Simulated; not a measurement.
# Gd3AuGa3Ge2, r2SCAN: a self-consistent calculation at fixed positions

Program: an electronic-structure code (development build), plane waves with its own PAW datasets. The cell is a known structure type with other elements put in, then strained and with its atoms displaced. It was generated, and needn't be a real material.

## Input

Lengths are in Å, energies in eV and positions fractional. Keys for the starting density, mixing and convergence are left out.

```yaml
crystal:
  lattice:
    - [7.335242, 0.037814, -0.062329]
    - [-3.634873, 6.190625, 0.030296]
    - [-0.037669, -0.000606, 4.438942]
  atoms:
    - { symbol: Gd, position: [0.414294, 0.994686, 0.493086] }
    - { symbol: Gd, position: [0.588075, 0.595847, 0.488917] }
    - { symbol: Gd, position: [0.9938, 0.41907, 0.505626] }
    - { symbol: Au, position: [0.005711, 0.001968, 0.502989] }
    - { symbol: Ga, position: [0.745687, 0.999867, 0.001962] }
    - { symbol: Ga, position: [0.248619, 0.245921, 0.987018] }
    - { symbol: Ga, position: [0.993954, 0.746631, 0.001218] }
    - { symbol: Ge, position: [0.329899, 0.668067, 0.993945] }
    - { symbol: Ge, position: [0.654595, 0.325668, 0.002826] }
kpoints:
  mp_grid: { grid: [3, 3, 4], shift: [0.0, 0.5, 0.0] }
magnetization:
  spin_polarized: false
scf:
  occupations: { method: fermi_dirac }
  lower_state_search: standard
hamiltonian:
  pseudopotentials: { kind: paw }
  xc: r2scan
basis:
  ecutwfc: 500
```

## Result

- Free energy: -61161.5555 eV per cell, -6795.7284 eV per atom (its zero depends on the PAW datasets)
- Energy extrapolated to zero smearing: -61161.3729 eV per cell
- Valence electrons: 140
- k-points at the start of the run: 19
- Spin: not polarised

Electrons near each atom are the smooth valence density's integral over a sphere (radii in Å: Gd 1.40, Au 1.40, Ga 1.40, Ge 1.40). The spheres may overlap, only waves up to 11 Å⁻¹ are summed, and the values aren't ionic charges.

| Atom | Electrons |
|---|---|
| Gd 1 | 15.86 |
| Gd 2 | 15.85 |
| Gd 3 | 15.85 |
| Au 4 | 17.86 |
| Ga 5 | 11.91 |
| Ga 6 | 11.91 |
| Ga 7 | 11.90 |
| Ge 8 | 13.00 |
| Ge 9 | 13.00 |

Long-wave Fourier components of the smooth valence density, as its integral over the cell times exp(-iG·r), in electrons:

| h k l | d, Å | Re | Im |
|---|---|---|---|
| 1 0 0 | 6.344 | 4.15 | 0.00 |
| 1 -1 0 | 6.286 | 3.92 | -0.70 |
| 0 1 0 | 6.209 | 5.84 | 1.33 |
| 0 0 1 | 4.439 | -0.39 | 0.12 |
| 2 -1 0 | 3.667 | 10.1 | 1.83 |
| 1 0 -1 | 3.662 | -8.07 | -1.99 |
| 1 -1 -1 | 3.651 | -4.29 | -0.56 |
| 1 1 0 | 3.621 | 8.50 | -3.53 |
| 1 0 1 | 3.612 | -4.77 | 1.43 |
| 0 1 -1 | 3.611 | -6.35 | -1.19 |
| 0 1 1 | 3.611 | -4.21 | -1.52 |
| 1 -1 1 | 3.601 | -5.96 | -0.21 |
| 1 -2 0 | 3.589 | 11.6 | -2.77 |
| 2 0 0 | 3.172 | 14.9 | -1.02 |

This state isn't known to be the ground state.
